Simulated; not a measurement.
# PbNiF6B2GdRh3, r2SCAN: a self-consistent calculation at fixed positions

Program: an electronic-structure code (development build), plane waves with its own PAW datasets. The cell is a stack of two films. It was generated, and needn't be a real material.

## Input

Lengths are in Å, energies in eV and positions fractional. Keys for the starting density, mixing and convergence are left out.

```yaml
crystal:
  lattice:
    - [5.263667, 0.029768, 0.025377]
    - [-2.604955, 4.738616, 0.052783]
    - [0.038471, 0.109932, 8.176729]
  atoms:
    - { symbol: Pb, position: [0.94526, 0.304599, 0.18247] }
    - { symbol: Ni, position: [0.630878, 0.648715, 0.438694] }
    - { symbol: F, position: [0.976852, 0.58448, 0.033983] }
    - { symbol: F, position: [0.807478, 0.392976, 0.394817] }
    - { symbol: F, position: [0.36832, 0.468511, 0.234308] }
    - { symbol: F, position: [0.950269, 0.919129, 0.325861] }
    - { symbol: F, position: [0.41661, 0.844321, 0.509647] }
    - { symbol: F, position: [0.471409, 0.020946, 0.106241] }
    - { symbol: B, position: [0.457701, 0.202836, 0.685199] }
    - { symbol: B, position: [0.730041, 0.864925, 0.705307] }
    - { symbol: Gd, position: [0.080032, 0.496791, 0.694003] }
    - { symbol: Rh, position: [0.605793, 0.536796, 0.904242] }
    - { symbol: Rh, position: [0.622117, 0.055443, 0.897764] }
    - { symbol: Rh, position: [0.080278, 0.014283, 0.89368] }
kpoints:
  mp_grid: { grid: [4, 4, 3], shift: [0.0, 0.5, 0.5] }
magnetization:
  spin_polarized: false
scf:
  occupations: { method: fermi_dirac }
  lower_state_search: standard
hamiltonian:
  pseudopotentials: { kind: paw }
  xc: r2scan
basis:
  ecutwfc: 500
```

## Result

- Free energy: -51516.3848 eV per cell, -3679.7418 eV per atom (its zero depends on the PAW datasets)
- Energy extrapolated to zero smearing: -51516.1971 eV per cell
- Valence electrons: 149
- k-points at the start of the run: 24
- Spin: not polarised

Electrons near each atom are the smooth valence density's integral over a sphere (radii in Å: Pb 1.40, Ni 1.38, F 0.96, B 1.15, Gd 1.40, Rh 1.40). The spheres may overlap, only waves up to 11 Å⁻¹ are summed, and the values aren't ionic charges.

| Atom | Electrons |
|---|---|
| Pb 1 | 12.48 |
| Ni 2 | 17.68 |
| F 3 | 6.87 |
| F 4 | 6.76 |
| F 5 | 6.76 |
| F 6 | 6.72 |
| F 7 | 6.70 |
| F 8 | 6.80 |
| B 9 | 2.29 |
| B 10 | 2.56 |
| Gd 11 | 15.75 |
| Rh 12 | 16.30 |
| Rh 13 | 16.87 |
| Rh 14 | 16.29 |

Long-wave Fourier components of the smooth valence density, as its integral over the cell times exp(-iG·r), in electrons:

| h k l | d, Å | Re | Im |
|---|---|---|---|
| 0 0 1 | 8.174 | 17.4 | 8.59 |
| 0 1 0 | 4.752 | -12.5 | 4.89 |
| 1 0 0 | 4.626 | -1.41 | 21.0 |
| 1 -1 0 | 4.583 | 0.54 | 6.48 |
| 0 1 1 | 4.157 | 15.0 | -12.3 |
| 0 0 2 | 4.087 | 7.73 | 30.8 |
| 1 0 1 | 4.064 | 10.6 | -1.15 |
| 0 1 -1 | 4.061 | 19.6 | -23.4 |
| 1 -1 -1 | 4.006 | -8.39 | -3.75 |
| 1 0 -1 | 3.990 | -0.85 | -0.93 |
| 1 -1 1 | 3.989 | -2.00 | -14.3 |
| 0 1 2 | 3.141 | -3.38 | 28.7 |
| 1 0 2 | 3.096 | -45.2 | 1.18 |
| 0 1 -2 | 3.058 | 15.3 | 7.85 |

This state isn't known to be the ground state.
